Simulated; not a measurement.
# IrRb2F6, PBE: a self-consistent calculation at fixed positions

Program: an electronic-structure code (development build), plane waves with its own PAW datasets. The cell is a slab in vacuum. It was generated, and needn't be a real material.

## Input

Lengths are in Å, energies in eV and positions fractional. Keys for the starting density, mixing and convergence are left out.

```yaml
crystal:
  lattice:
    - [4.748391, 0.0, 0.0]
    - [0.007703, 5.957152, 0.0]
    - [0.0, 0.0, 20.28064098]
  atoms:
    - { symbol: Ir, position: [0.491897, 0.217693, 0.50355008] }
    - { symbol: Rb, position: [0.180416, 0.753374, 0.4191189] }
    - { symbol: Rb, position: [0.798503, 0.727126, 0.57815517] }
    - { symbol: F, position: [0.285998, 0.478755, 0.53473449] }
    - { symbol: F, position: [0.308952, 0.009229, 0.54674512] }
    - { symbol: F, position: [0.254923, 0.261761, 0.42125803] }
    - { symbol: F, position: [0.732292, 0.463593, 0.45950304] }
    - { symbol: F, position: [0.72432, 0.03647, 0.46183118] }
    - { symbol: F, position: [0.69161, 0.252894, 0.5808811] }
kpoints:
  mp_grid: { grid: [4, 3, 1], shift: [0.0, 0.5, 0.0] }
magnetization:
  spin_polarized: false
scf:
  occupations: { method: methfessel_paxton, width: 0.1803 }
  lower_state_search: "off"
hamiltonian:
  pseudopotentials: { kind: paw }
  xc: pbe
efield:
  axis: 3
  dipole_correction: true
  amplitude: 0.032
basis:
  ecutwfc: 420
```

## Result

- Free energy: -23320.4461 eV per cell, -2591.1607 eV per atom (its zero depends on the PAW datasets)
- Energy extrapolated to zero smearing: -23320.4328 eV per cell
- Valence electrons: 77
- k-points at the start of the run: 7
- Spin: not polarised

Electrons near each atom are the smooth valence density's integral over a sphere (radii in Å: Ir 1.40, Rb 1.40, F 0.96). The spheres may overlap, only waves up to 11 Å⁻¹ are summed, and the values aren't ionic charges.

| Atom | Electrons |
|---|---|
| Ir 1 | 17.34 |
| Rb 2 | 7.44 |
| Rb 3 | 7.45 |
| F 4 | 6.73 |
| F 5 | 6.86 |
| F 6 | 6.68 |
| F 7 | 6.69 |
| F 8 | 6.84 |
| F 9 | 6.77 |

Long-wave Fourier components of the smooth valence density, as its integral over the cell times exp(-iG·r), in electrons:

| h k l | d, Å | Re | Im |
|---|---|---|---|
| 0 0 1 | 20.281 | -71.5 | 0.41 |
| 0 0 2 | 10.140 | 56.6 | -0.80 |
| 0 0 3 | 6.760 | -36.5 | 1.11 |
| 0 1 0 | 5.957 | 1.31 | -18.0 |
| 0 1 1 | 5.716 | -1.31 | 18.0 |
| 0 1 -1 | 5.716 | -1.42 | 17.4 |
| 0 1 2 | 5.136 | 1.49 | -17.5 |
| 0 1 -2 | 5.136 | 1.46 | -16.3 |
| 0 0 4 | 5.070 | 16.3 | -1.29 |
| 1 0 0 | 4.748 | -16.6 | -0.34 |
| 1 0 1 | 4.623 | 11.2 | -1.99 |
| 1 0 -1 | 4.623 | 21.8 | 2.56 |
| 0 1 3 | 4.469 | -1.81 | 16.1 |
| 0 1 -3 | 4.469 | -1.31 | 14.5 |

This state isn't known to be the ground state.
